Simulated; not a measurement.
# Zn2AuSnTe4, r2SCAN: a self-consistent calculation at fixed positions

Program: an electronic-structure code (development build), plane waves with its own PAW datasets. The cell is a known structure type with other elements put in, then strained and with its atoms displaced. It was generated, and needn't be a real material.

## Input

Lengths are in Å, energies in eV and positions fractional. Keys for the starting density, mixing and convergence are left out.

```yaml
crystal:
  lattice:
    - [-4.032975, 4.016399, 3.500077]
    - [3.962442, -4.046767, 3.45319]
    - [4.177247, 4.19104, -3.535528]
  atoms:
    - { symbol: Zn, position: [0.499925, 0.00879, 0.515658] }
    - { symbol: Zn, position: [0.990147, 0.513405, 0.474484] }
    - { symbol: Au, position: [0.573677, 0.569103, 0.034379] }
    - { symbol: Sn, position: [0.938516, 0.977306, 0.981093] }
    - { symbol: Te, position: [0.477942, 0.476258, 0.377266] }
    - { symbol: Te, position: [0.595601, 0.964863, 0.986929] }
    - { symbol: Te, position: [0.076686, 0.067019, 0.624716] }
    - { symbol: Te, position: [0.011838, 0.609774, 0.968541] }
kpoints:
  mp_grid: { grid: [4, 4, 3], shift: [0.5, 0.5, 0.0] }
magnetization:
  spin_polarized: false
scf:
  occupations: { method: fermi_dirac, width: 0.0813 }
  lower_state_search: "off"
hamiltonian:
  pseudopotentials: { kind: paw }
  xc: r2scan
basis:
  ecutwfc: 500
```

## Result

- Free energy: -53829.0766 eV per cell, -6728.6346 eV per atom (its zero depends on the PAW datasets)
- Energy extrapolated to zero smearing: -53829.0213 eV per cell
- Valence electrons: 121
- k-points at the start of the run: 24
- Spin: not polarised

Electrons near each atom are the smooth valence density's integral over a sphere (radii in Å: Zn 1.40, Au 1.40, Sn 1.40, Te 1.40). The spheres may overlap, only waves up to 11 Å⁻¹ are summed, and the values aren't ionic charges.

| Atom | Electrons |
|---|---|
| Zn 1 | 10.74 |
| Zn 2 | 10.74 |
| Au 3 | 17.83 |
| Sn 4 | 12.53 |
| Te 5 | 13.99 |
| Te 6 | 14.38 |
| Te 7 | 13.98 |
| Te 8 | 14.07 |

Long-wave Fourier components of the smooth valence density, as its integral over the cell times exp(-iG·r), in electrons:

| h k l | d, Å | Re | Im |
|---|---|---|---|
| 0 0 1 | 5.880 | 14.2 | 1.10 |
| 1 -1 0 | 5.677 | 13.4 | 1.30 |
| 1 0 -1 | 5.338 | -4.19 | 2.05 |
| 0 1 -1 | 5.325 | -1.63 | 0.47 |
| 1 0 0 | 5.282 | -3.05 | 10.6 |
| 0 1 0 | 5.233 | -1.70 | 12.6 |
| 1 -1 1 | 4.102 | 9.42 | 2.60 |
| 1 -1 -1 | 4.067 | 8.37 | 10.2 |
| 1 1 -1 | 3.476 | 1.17 | 13.6 |
| 0 1 -2 | 3.300 | 4.46 | 32.6 |
| 1 0 -2 | 3.293 | 0.63 | 19.1 |
| 1 0 1 | 3.255 | 2.36 | 33.0 |
| 0 1 1 | 3.234 | 1.69 | 36.7 |
| 2 -1 -1 | 3.211 | -14.9 | -15.0 |

This state isn't known to be the ground state.
